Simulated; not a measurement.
# K3SiF6, r2SCAN: a self-consistent calculation at fixed positions

Program: an electronic-structure code (development build), plane waves with its own PAW datasets. The cell is a known structure type with other elements put in, at an estimated volume. It was generated, and needn't be a real material.

## Input

Lengths are in Å, energies in eV and positions fractional. Keys for the starting density, mixing and convergence are left out.

```yaml
crystal:
  lattice:
    - [0.0, 4.338234, 4.338234]
    - [4.338234, 0.0, 4.338234]
    - [4.338234, 4.338234, 0.0]
  atoms:
    - { symbol: K, position: [0.25, 0.25, 0.25] }
    - { symbol: K, position: [0.75, 0.75, 0.75] }
    - { symbol: K, position: [0.0, 0.0, 0.0] }
    - { symbol: Si, position: [0.5, 0.5, 0.5] }
    - { symbol: F, position: [0.7098, 0.2902, 0.2902] }
    - { symbol: F, position: [0.2902, 0.7098, 0.2902] }
    - { symbol: F, position: [0.2902, 0.7098, 0.7098] }
    - { symbol: F, position: [0.7098, 0.2902, 0.7098] }
    - { symbol: F, position: [0.2902, 0.2902, 0.7098] }
    - { symbol: F, position: [0.7098, 0.7098, 0.2902] }
kpoints:
  mp_grid: { grid: [4, 4, 4], shift: [0.0, 0.0, 0.0] }
magnetization:
  spin_polarized: false
scf:
  occupations: { method: gaussian, width: 0.0222 }
  lower_state_search: "off"
hamiltonian:
  pseudopotentials: { kind: paw }
  xc: r2scan
basis:
  ecutwfc: 500
```

## Result

- Free energy: -10136.0290 eV per cell, -1013.6029 eV per atom (its zero depends on the PAW datasets)
- Energy extrapolated to zero smearing: -10136.0273 eV per cell
- Valence electrons: 73
- k-points at the start of the run: 8
- Spin: not polarised

Electrons near each atom are the smooth valence density's integral over a sphere (radii in Å: K 1.40, Si 1.40, F 0.96). The spheres may overlap, only waves up to 11 Å⁻¹ are summed, and the values aren't ionic charges.

| Atom | Electrons |
|---|---|
| K 1 | 7.81 |
| K 2 | 7.81 |
| K 3 | 7.92 |
| Si 4 | 5.37 |
| F 5 | 6.77 |
| F 6 | 6.77 |
| F 7 | 6.77 |
| F 8 | 6.77 |
| F 9 | 6.77 |
| F 10 | 6.77 |

Long-wave Fourier components of the smooth valence density, as its integral over the cell times exp(-iG·r), in electrons:

| h k l | d, Å | Re | Im |
|---|---|---|---|
| 0 0 1 | 5.009 | -4.92 | 0.00 |
| 0 1 0 | 5.009 | -4.92 | 0.00 |
| 1 0 0 | 5.009 | -4.92 | 0.00 |
| 1 1 1 | 5.009 | -4.92 | 0.00 |
| 0 1 1 | 4.338 | 9.55 | 0.00 |
| 1 0 1 | 4.338 | 9.55 | 0.00 |
| 1 1 0 | 4.338 | 9.55 | 0.00 |
| 0 1 -1 | 3.068 | 7.90 | 0.00 |
| 1 0 -1 | 3.068 | 7.90 | 0.00 |
| 1 1 2 | 3.068 | 7.90 | 0.00 |
| 1 2 1 | 3.068 | 7.90 | 0.00 |
| 1 -1 0 | 3.068 | 7.90 | 0.00 |
| 2 1 1 | 3.068 | 7.90 | 0.00 |
| 0 1 2 | 2.616 | 5.83 | 0.00 |

This state isn't known to be the ground state.
